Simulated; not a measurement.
# Lu6MoF2, BLYP: a self-consistent calculation at fixed positions

Program: an electronic-structure code (development build), plane waves with its own PAW datasets. The cell is a known structure type with other elements put in, then strained and with its atoms displaced. It was generated, and needn't be a real material.

## Input

Lengths are in Å, energies in eV and positions fractional. Keys for the starting density, mixing and convergence are left out.

```yaml
crystal:
  lattice:
    - [3.708197, 6.691199, -0.096534]
    - [-3.736065, 6.707289, 0.006638]
    - [-0.055428, -0.027883, 4.145661]
  atoms:
    - { symbol: Lu, position: [0.239957, 0.734779, 0.907888] }
    - { symbol: Lu, position: [0.751, 0.019915, 0.985711] }
    - { symbol: Lu, position: [0.966307, 0.267228, 0.032402] }
    - { symbol: Mo, position: [0.995877, 0.998428, 0.476619] }
    - { symbol: Lu, position: [0.54915, 0.439397, 0.474485] }
    - { symbol: Lu, position: [0.389276, 0.042552, 0.510278] }
    - { symbol: Lu, position: [0.023984, 0.590809, 0.530641] }
    - { symbol: F, position: [0.371356, 0.309383, 0.924364] }
    - { symbol: F, position: [0.637093, 0.720134, 0.985962] }
kpoints:
  mp_grid: { grid: [3, 3, 4], shift: [0.5, 0.0, 0.5] }
magnetization:
  spin_polarized: false
scf:
  occupations: { method: fermi_dirac }
  lower_state_search: "off"
hamiltonian:
  pseudopotentials: { kind: paw }
  xc: blyp
basis:
  ecutwfc: 420
```

## Result

- Free energy: -95125.4508 eV per cell, -10569.4945 eV per atom (its zero depends on the PAW datasets)
- Energy extrapolated to zero smearing: -95125.2957 eV per cell
- Valence electrons: 178
- k-points at the start of the run: 18
- Spin: not polarised

Electrons near each atom are the smooth valence density's integral over a sphere (radii in Å: Lu 1.40, Mo 1.40, F 0.96). The spheres may overlap, only waves up to 11 Å⁻¹ are summed, and the values aren't ionic charges.

| Atom | Electrons |
|---|---|
| Lu 1 | 23.19 |
| Lu 2 | 23.10 |
| Lu 3 | 23.04 |
| Mo 4 | 12.91 |
| Lu 5 | 22.88 |
| Lu 6 | 22.76 |
| Lu 7 | 22.90 |
| F 8 | 6.65 |
| F 9 | 6.61 |

Long-wave Fourier components of the smooth valence density, as its integral over the cell times exp(-iG·r), in electrons:

| h k l | d, Å | Re | Im |
|---|---|---|---|
| 1 1 0 | 6.699 | 18.4 | 12.0 |
| 0 1 0 | 6.518 | 8.34 | -4.45 |
| 1 0 0 | 6.493 | 10.7 | -5.64 |
| 0 0 1 | 4.144 | -1.48 | 12.5 |
| 1 2 0 | 3.837 | -29.7 | 5.45 |
| 2 1 0 | 3.822 | -10.6 | 1.04 |
| 1 -1 0 | 3.721 | -21.0 | 3.12 |
| 1 1 -1 | 3.546 | 28.1 | -3.74 |
| 1 0 -1 | 3.542 | 3.29 | 17.7 |
| 0 1 1 | 3.525 | 3.11 | -2.57 |
| 1 1 1 | 3.503 | 6.73 | -2.73 |
| 0 1 -1 | 3.470 | 32.0 | -1.85 |
| 1 0 1 | 3.446 | 29.2 | 15.2 |
| 2 2 0 | 3.349 | 17.7 | 6.94 |

This state isn't known to be the ground state.
